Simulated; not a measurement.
# BiRbF6, r2SCAN: a self-consistent calculation at fixed positions

Program: an electronic-structure code (development build), plane waves with its own PAW datasets. The cell is a slab in vacuum. It was generated, and needn't be a real material.

## Input

Lengths are in Å, energies in eV and positions fractional. Keys for the starting density, mixing and convergence are left out.

```yaml
crystal:
  lattice:
    - [5.211268, 0.0, 0.0]
    - [-0.770447, -5.352067, 0.0]
    - [0.0, 0.0, 21.49724996]
  atoms:
    - { symbol: Bi, position: [0.004983, 0.991393, 0.39539941] }
    - { symbol: Rb, position: [0.461833, 0.433724, 0.51940952] }
    - { symbol: F, position: [0.637115, 0.023269, 0.57432505] }
    - { symbol: F, position: [0.012458, 0.675836, 0.567258] }
    - { symbol: F, position: [0.786288, 0.702626, 0.41882615] }
    - { symbol: F, position: [0.269662, 0.859512, 0.44339811] }
    - { symbol: F, position: [0.841096, 0.139374, 0.46568477] }
    - { symbol: F, position: [0.129849, 0.183107, 0.60460059] }
kpoints:
  mp_grid: { grid: [4, 4, 1], shift: [0.5, 0.5, 0.0] }
magnetization:
  spin_polarized: false
scf:
  occupations: { method: fermi_dirac }
  lower_state_search: "off"
hamiltonian:
  pseudopotentials: { kind: paw }
  xc: r2scan
efield:
  axis: 3
  dipole_correction: true
basis:
  ecutwfc: 500
```

## Result

- Free energy: -20540.3342 eV per cell, -2567.5418 eV per atom (its zero depends on the PAW datasets)
- Energy extrapolated to zero smearing: -20540.1467 eV per cell
- Valence electrons: 66
- k-points at the start of the run: 8
- Spin: not polarised

Electrons near each atom are the smooth valence density's integral over a sphere (radii in Å: Bi 1.40, Rb 1.40, F 0.96). The spheres may overlap, only waves up to 11 Å⁻¹ are summed, and the values aren't ionic charges.

| Atom | Electrons |
|---|---|
| Bi 1 | 13.32 |
| Rb 2 | 7.44 |
| F 3 | 6.42 |
| F 4 | 6.43 |
| F 5 | 6.80 |
| F 6 | 6.74 |
| F 7 | 6.71 |
| F 8 | 6.37 |

Long-wave Fourier components of the smooth valence density, as its integral over the cell times exp(-iG·r), in electrons:

| h k l | d, Å | Re | Im |
|---|---|---|---|
| 0 0 1 | 21.497 | -58.0 | -4.67 |
| 0 0 2 | 10.749 | 37.2 | 7.10 |
| 0 0 3 | 7.166 | -11.5 | -6.52 |
| 0 0 4 | 5.374 | -10.3 | 3.92 |
| 0 1 0 | 5.352 | 18.1 | 3.25 |
| 0 1 1 | 5.194 | -8.46 | -8.75 |
| 0 1 -1 | 5.194 | -20.6 | 2.81 |
| 1 0 0 | 5.158 | 15.9 | 3.21 |
| 1 0 1 | 5.016 | -9.40 | -8.63 |
| 1 0 -1 | 5.016 | -15.1 | 2.11 |
| 0 1 2 | 4.791 | -4.20 | 11.3 |
| 0 1 -2 | 4.791 | 15.2 | -7.31 |
| 1 0 2 | 4.650 | -1.42 | 11.7 |
| 1 0 -2 | 4.650 | 7.39 | -5.22 |

This state isn't known to be the ground state.
